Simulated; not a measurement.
# NdSn3, PBE: a self-consistent calculation at fixed positions

Program: an electronic-structure code (development build), plane waves with its own PAW datasets. The cell matches entry 1523883 of the Crystallography Open Database, at 1.013 times its volume per atom.

## Input

Lengths are in Å, energies in eV and positions fractional. Keys for the starting density, mixing and convergence are left out.

```yaml
crystal:
  lattice:
    - [4.72537, 0.0, 0.0]
    - [0.0, 4.72537, 0.0]
    - [0.0, 0.0, 4.72537]
  atoms:
    - { symbol: Nd, position: [0.0, 0.0, 0.0] }
    - { symbol: Sn, position: [0.0, 0.5, 0.5] }
    - { symbol: Sn, position: [0.5, 0.0, 0.5] }
    - { symbol: Sn, position: [0.5, 0.5, 0.0] }
kpoints:
  mp_grid: { grid: [4, 4, 4], shift: [0.0, 0.0, 0.0] }
magnetization:
  spin_polarized: false
scf:
  occupations: { method: fermi_dirac }
  lower_state_search: "off"
hamiltonian:
  pseudopotentials: { kind: paw }
  xc: pbe
basis:
  ecutwfc: 420
```

## Result

- Free energy: -25404.4096 eV per cell, -6351.1024 eV per atom (its zero depends on the PAW datasets)
- Energy extrapolated to zero smearing: -25404.1541 eV per cell
- Valence electrons: 56
- k-points at the start of the run: 10
- Spin: not polarised

Electrons near each atom are the smooth valence density's integral over a sphere (radii in Å: Nd 1.40, Sn 1.40). The spheres may overlap, only waves up to 11 Å⁻¹ are summed, and the values aren't ionic charges.

| Atom | Electrons |
|---|---|
| Nd 1 | 11.57 |
| Sn 2 | 12.21 |
| Sn 3 | 12.21 |
| Sn 4 | 12.21 |

Long-wave Fourier components of the smooth valence density, as its integral over the cell times exp(-iG·r), in electrons:

| h k l | d, Å | Re | Im |
|---|---|---|---|
| 0 0 1 | 4.725 | -0.98 | 0.00 |
| 0 1 0 | 4.725 | -0.98 | 0.00 |
| 1 0 0 | 4.725 | -0.98 | 0.00 |
| 0 1 1 | 3.341 | -1.54 | 0.00 |
| 0 1 -1 | 3.341 | -1.54 | 0.00 |
| 1 0 1 | 3.341 | -1.54 | 0.00 |
| 1 0 -1 | 3.341 | -1.54 | 0.00 |
| 1 1 0 | 3.341 | -1.54 | 0.00 |
| 1 -1 0 | 3.341 | -1.54 | 0.00 |
| 1 1 1 | 2.728 | 28.0 | 0.00 |
| 1 1 -1 | 2.728 | 28.0 | 0.00 |
| 1 -1 1 | 2.728 | 28.0 | 0.00 |
| 1 -1 -1 | 2.728 | 28.0 | 0.00 |
| 0 0 2 | 2.363 | 23.7 | 0.00 |

This state isn't known to be the ground state.
